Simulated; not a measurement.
# O2S2Ca2Cu2, r2SCAN: a self-consistent calculation at fixed positions

Program: an electronic-structure code (development build), plane waves with its own PAW datasets. The cell is a known structure type with other elements put in, then strained and with its atoms displaced. It was generated, and needn't be a real material.

## Input

Lengths are in Å, energies in eV and positions fractional. Keys for the starting density, mixing and convergence are left out.

```yaml
crystal:
  lattice:
    - [3.934502, 0.008508, -0.00899]
    - [0.008508, 3.831927, 0.000822]
    - [-0.019161, 0.001752, 8.229516]
  atoms:
    - { symbol: O, position: [0.271096, 0.758222, 0.005329] }
    - { symbol: O, position: [0.743682, 0.253017, 0.996584] }
    - { symbol: S, position: [0.233331, 0.250611, 0.670033] }
    - { symbol: S, position: [0.742084, 0.767958, 0.335852] }
    - { symbol: Ca, position: [0.253882, 0.231495, 0.154648] }
    - { symbol: Ca, position: [0.748901, 0.751696, 0.857236] }
    - { symbol: Cu, position: [0.24703, 0.751614, 0.489787] }
    - { symbol: Cu, position: [0.747922, 0.253701, 0.507244] }
kpoints:
  mp_grid: { grid: [5, 5, 3], shift: [0.5, 0.5, 0.5] }
magnetization:
  spin_polarized: true
scf:
  occupations: { method: gaussian, width: 0.0644 }
hamiltonian:
  pseudopotentials: { kind: paw }
  xc: r2scan
basis:
  ecutwfc: 500
```

## Result

- Free energy: -19860.7888 eV per cell, -2482.5986 eV per atom (its zero depends on the PAW datasets)
- Energy extrapolated to zero smearing: -19860.7850 eV per cell
- Valence electrons: 82
- k-points at the start of the run: 38
- Spin: collinear
- Total spin moment of the cell: about 1.7 μB

Electrons near each atom are the smooth valence density's integral over a sphere (radii in Å: O 0.95, S 1.32, Ca 1.40, Cu 1.40). The spheres may overlap, only waves up to 11 Å⁻¹ are summed, and the values aren't ionic charges. The spin moments are the program's own, from other spheres that don't overlap.

| Atom | Electrons | Spin moment, μB |
|---|---|---|
| O 1 | 5.57 | 0.56 |
| O 2 | 5.57 | 0.56 |
| S 3 | 5.40 | 0.11 |
| S 4 | 5.44 | 0.10 |
| Ca 5 | 8.56 | 0.00 |
| Ca 6 | 8.61 | 0.00 |
| Cu 7 | 18.68 | 0.13 |
| Cu 8 | 18.69 | 0.14 |

Long-wave Fourier components of the smooth valence density, as its integral over the cell times exp(-iG·r), in electrons:

| h k l | d, Å | Re | Im |
|---|---|---|---|
| 0 0 1 | 8.229 | -19.2 | -0.70 |
| 0 0 2 | 4.115 | 35.0 | 0.94 |
| 1 0 0 | 3.934 | -0.81 | 0.06 |
| 0 1 0 | 3.832 | 1.22 | 0.03 |
| 1 0 -1 | 3.556 | 5.28 | -0.24 |
| 1 0 1 | 3.543 | -7.57 | 0.85 |
| 0 1 1 | 3.474 | -1.81 | -0.60 |
| 0 1 -1 | 3.473 | 3.07 | 1.25 |
| 1 0 -2 | 2.850 | 11.1 | 1.17 |
| 1 0 2 | 2.837 | -12.4 | 0.85 |
| 0 1 2 | 2.805 | -17.1 | 0.58 |
| 0 1 -2 | 2.804 | 16.3 | 1.08 |
| 1 1 0 | 2.751 | 21.6 | -1.26 |
| 0 0 3 | 2.743 | -24.6 | -0.07 |

This state isn't known to be the ground state.
